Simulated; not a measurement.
# Ba2Au2S4, r2SCAN: a self-consistent calculation at fixed positions

Program: an electronic-structure code (development build), plane waves with its own PAW datasets. The cell is a known structure type with other elements put in, at an estimated volume. It was generated, and needn't be a real material.

## Input

Lengths are in Å, energies in eV and positions fractional. Keys for the starting density, mixing and convergence are left out.

```yaml
crystal:
  lattice:
    - [4.770501, 0.0, 0.0]
    - [0.0, 9.329095, 0.0]
    - [0.03616, 0.0, 4.774165]
  atoms:
    - { symbol: Ba, position: [0.75, 0.1976, 0.25] }
    - { symbol: Ba, position: [0.25, 0.8024, 0.75] }
    - { symbol: Au, position: [0.75, 0.5938, 0.25] }
    - { symbol: Au, position: [0.25, 0.4062, 0.75] }
    - { symbol: S, position: [0.75, 0.849, 0.25] }
    - { symbol: S, position: [0.25, 0.151, 0.75] }
    - { symbol: S, position: [0.25, 0.5, 0.25] }
    - { symbol: S, position: [0.75, 0.5, 0.75] }
kpoints:
  mp_grid: { grid: [4, 2, 4], shift: [0.5, 0.5, 0.5] }
magnetization:
  spin_polarized: false
scf:
  occupations: { method: fermi_dirac }
  lower_state_search: "off"
hamiltonian:
  pseudopotentials: { kind: paw }
  xc: r2scan
basis:
  ecutwfc: 500
```

## Result

- Free energy: -41888.0255 eV per cell, -5236.0032 eV per atom (its zero depends on the PAW datasets)
- Energy extrapolated to zero smearing: -41887.9506 eV per cell
- Valence electrons: 82
- k-points at the start of the run: 8
- Spin: not polarised

Electrons near each atom are the smooth valence density's integral over a sphere (radii in Å: Ba 1.40, Au 1.40, S 1.32). The spheres may overlap, only waves up to 11 Å⁻¹ are summed, and the values aren't ionic charges.

| Atom | Electrons |
|---|---|
| Ba 1 | 7.29 |
| Ba 2 | 7.29 |
| Au 3 | 17.96 |
| Au 4 | 17.96 |
| S 5 | 5.36 |
| S 6 | 5.36 |
| S 7 | 5.34 |
| S 8 | 5.34 |

Long-wave Fourier components of the smooth valence density, as its integral over the cell times exp(-iG·r), in electrons:

| h k l | d, Å | Re | Im |
|---|---|---|---|
| 0 1 0 | 9.329 | -28.7 | 0.00 |
| 0 2 0 | 4.665 | 7.99 | 0.00 |
| 0 1 1 | 4.250 | 12.7 | 0.00 |
| 0 1 -1 | 4.250 | -12.7 | 0.00 |
| 1 1 0 | 4.247 | -12.7 | 0.00 |
| 1 -1 0 | 4.247 | 12.7 | 0.00 |
| 1 0 1 | 3.387 | 34.2 | 0.00 |
| 1 0 -1 | 3.362 | -33.9 | 0.00 |
| 0 2 1 | 3.336 | -22.4 | 0.00 |
| 0 2 -1 | 3.336 | 22.4 | 0.00 |
| 1 2 0 | 3.335 | 22.4 | 0.00 |
| 1 -2 0 | 3.335 | -22.4 | 0.00 |
| 1 1 1 | 3.184 | -8.85 | 0.00 |
| 1 -1 1 | 3.184 | -8.85 | 0.00 |

This state isn't known to be the ground state.
